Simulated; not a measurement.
# NdSn3, PBE: a self-consistent calculation at fixed positions

Program: an electronic-structure code (development build), plane waves with its own PAW datasets. The cell matches entry 1523883 of the Crystallography Open Database, at 0.974 times its volume per atom.

## Input

Lengths are in Å, energies in eV and positions fractional. Keys for the starting density, mixing and convergence are left out.

```yaml
crystal:
  lattice:
    - [4.663832, 0.0, 0.0]
    - [0.0, 4.663832, 0.0]
    - [0.0, 0.0, 4.663832]
  atoms:
    - { symbol: Nd, position: [0.0, 0.0, 0.0] }
    - { symbol: Sn, position: [0.0, 0.5, 0.5] }
    - { symbol: Sn, position: [0.5, 0.0, 0.5] }
    - { symbol: Sn, position: [0.5, 0.5, 0.0] }
kpoints:
  mp_grid: { grid: [4, 4, 4], shift: [0.5, 0.5, 0.5] }
magnetization:
  spin_polarized: false
scf:
  occupations: { method: fermi_dirac }
  lower_state_search: "off"
hamiltonian:
  pseudopotentials: { kind: paw }
  xc: pbe
basis:
  ecutwfc: 420
```

## Result

- Free energy: -25404.4333 eV per cell, -6351.1083 eV per atom (its zero depends on the PAW datasets)
- Energy extrapolated to zero smearing: -25404.1820 eV per cell
- Valence electrons: 56
- k-points at the start of the run: 4
- Spin: not polarised

Electrons near each atom are the smooth valence density's integral over a sphere (radii in Å: Nd 1.40, Sn 1.40). The spheres may overlap, only waves up to 11 Å⁻¹ are summed, and the values aren't ionic charges.

| Atom | Electrons |
|---|---|
| Nd 1 | 11.60 |
| Sn 2 | 12.25 |
| Sn 3 | 12.25 |
| Sn 4 | 12.25 |

Long-wave Fourier components of the smooth valence density, as its integral over the cell times exp(-iG·r), in electrons:

| h k l | d, Å | Re | Im |
|---|---|---|---|
| 0 0 1 | 4.664 | -0.98 | 0.00 |
| 0 1 0 | 4.664 | -0.98 | 0.00 |
| 1 0 0 | 4.664 | -0.98 | 0.00 |
| 0 1 1 | 3.298 | -1.56 | 0.00 |
| 0 1 -1 | 3.298 | -1.56 | 0.00 |
| 1 0 1 | 3.298 | -1.56 | 0.00 |
| 1 0 -1 | 3.298 | -1.56 | 0.00 |
| 1 1 0 | 3.298 | -1.56 | 0.00 |
| 1 -1 0 | 3.298 | -1.56 | 0.00 |
| 1 1 1 | 2.693 | 27.7 | 0.00 |
| 1 1 -1 | 2.693 | 27.7 | 0.00 |
| 1 -1 1 | 2.693 | 27.7 | 0.00 |
| 1 -1 -1 | 2.693 | 27.7 | 0.00 |
| 0 0 2 | 2.332 | 23.3 | 0.00 |

This state isn't known to be the ground state.
